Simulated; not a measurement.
# Be2Cs2P8Pb, r2SCAN: a self-consistent calculation at fixed positions

Program: an electronic-structure code (development build), plane waves with its own PAW datasets. The cell is a known structure type with other elements put in, then strained and with its atoms displaced. It was generated, and needn't be a real material.

## Input

Lengths are in Å, energies in eV and positions fractional. Keys for the starting density, mixing and convergence are left out.

```yaml
crystal:
  lattice:
    - [6.168937, 0.156991, 0.133475]
    - [-2.94851, 4.904036, -0.034222]
    - [-2.871948, 1.629377, 7.59011]
  atoms:
    - { symbol: Be, position: [0.394813, 0.613757, 0.215636] }
    - { symbol: Be, position: [0.589952, 0.398134, 0.778181] }
    - { symbol: Cs, position: [0.201298, 0.781797, 0.627943] }
    - { symbol: Cs, position: [0.817872, 0.222333, 0.38433] }
    - { symbol: P, position: [0.309237, 0.645172, 0.993977] }
    - { symbol: P, position: [0.660248, 0.296162, 0.018341] }
    - { symbol: Pb, position: [0.00548, 0.008324, 0.007641] }
    - { symbol: P, position: [0.277864, 0.729103, 0.299342] }
    - { symbol: P, position: [0.268104, 0.252183, 0.29139] }
    - { symbol: P, position: [0.735488, 0.68817, 0.308007] }
    - { symbol: P, position: [0.708081, 0.282153, 0.697821] }
    - { symbol: P, position: [0.264917, 0.281687, 0.702964] }
    - { symbol: P, position: [0.732977, 0.737916, 0.7089] }
kpoints:
  mp_grid: { grid: [4, 4, 3], shift: [0.0, 0.0, 0.0] }
magnetization:
  spin_polarized: false
scf:
  occupations: { method: tetrahedron }
  lower_state_search: "off"
hamiltonian:
  pseudopotentials: { kind: paw }
  xc: r2scan
basis:
  ecutwfc: 500
```

## Result

- Free energy: -29531.6385 eV per cell, -2271.6645 eV per atom (its zero depends on the PAW datasets)
- Valence electrons: 76
- k-points at the start of the run: 26
- Spin: not polarised

Electrons near each atom are the smooth valence density's integral over a sphere (radii in Å: Be 1.31, Cs 1.40, P 1.39, Pb 1.40). The spheres may overlap, only waves up to 11 Å⁻¹ are summed, and the values aren't ionic charges.

| Atom | Electrons |
|---|---|
| Be 1 | 4.70 |
| Be 2 | 4.89 |
| Cs 3 | 6.89 |
| Cs 4 | 6.90 |
| P 5 | 4.51 |
| P 6 | 4.35 |
| Pb 7 | 11.96 |
| P 8 | 4.70 |
| P 9 | 4.57 |
| P 10 | 4.46 |
| P 11 | 4.72 |
| P 12 | 4.56 |
| P 13 | 4.62 |

Long-wave Fourier components of the smooth valence density, as its integral over the cell times exp(-iG·r), in electrons:

| h k l | d, Å | Re | Im |
|---|---|---|---|
| 0 0 1 | 7.640 | 3.24 | -0.44 |
| 1 0 0 | 5.274 | 6.79 | -1.11 |
| 1 -1 -1 | 4.964 | 4.83 | 0.72 |
| 0 1 0 | 4.853 | 4.10 | -1.18 |
| 1 0 -1 | 4.779 | 5.13 | -0.06 |
| 1 -1 0 | 4.727 | 4.76 | -0.26 |
| 0 1 1 | 4.584 | 5.98 | -1.06 |
| 1 0 1 | 4.004 | 4.60 | -1.81 |
| 0 0 2 | 3.820 | -0.38 | -1.16 |
| 1 -1 -2 | 3.762 | 5.22 | 1.73 |
| 0 1 -1 | 3.737 | 6.29 | -0.38 |
| 1 -1 1 | 3.467 | 14.3 | 0.39 |
| 1 0 -2 | 3.413 | 14.4 | 0.35 |
| 0 1 2 | 3.390 | 13.7 | -2.13 |

This state isn't known to be the ground state.
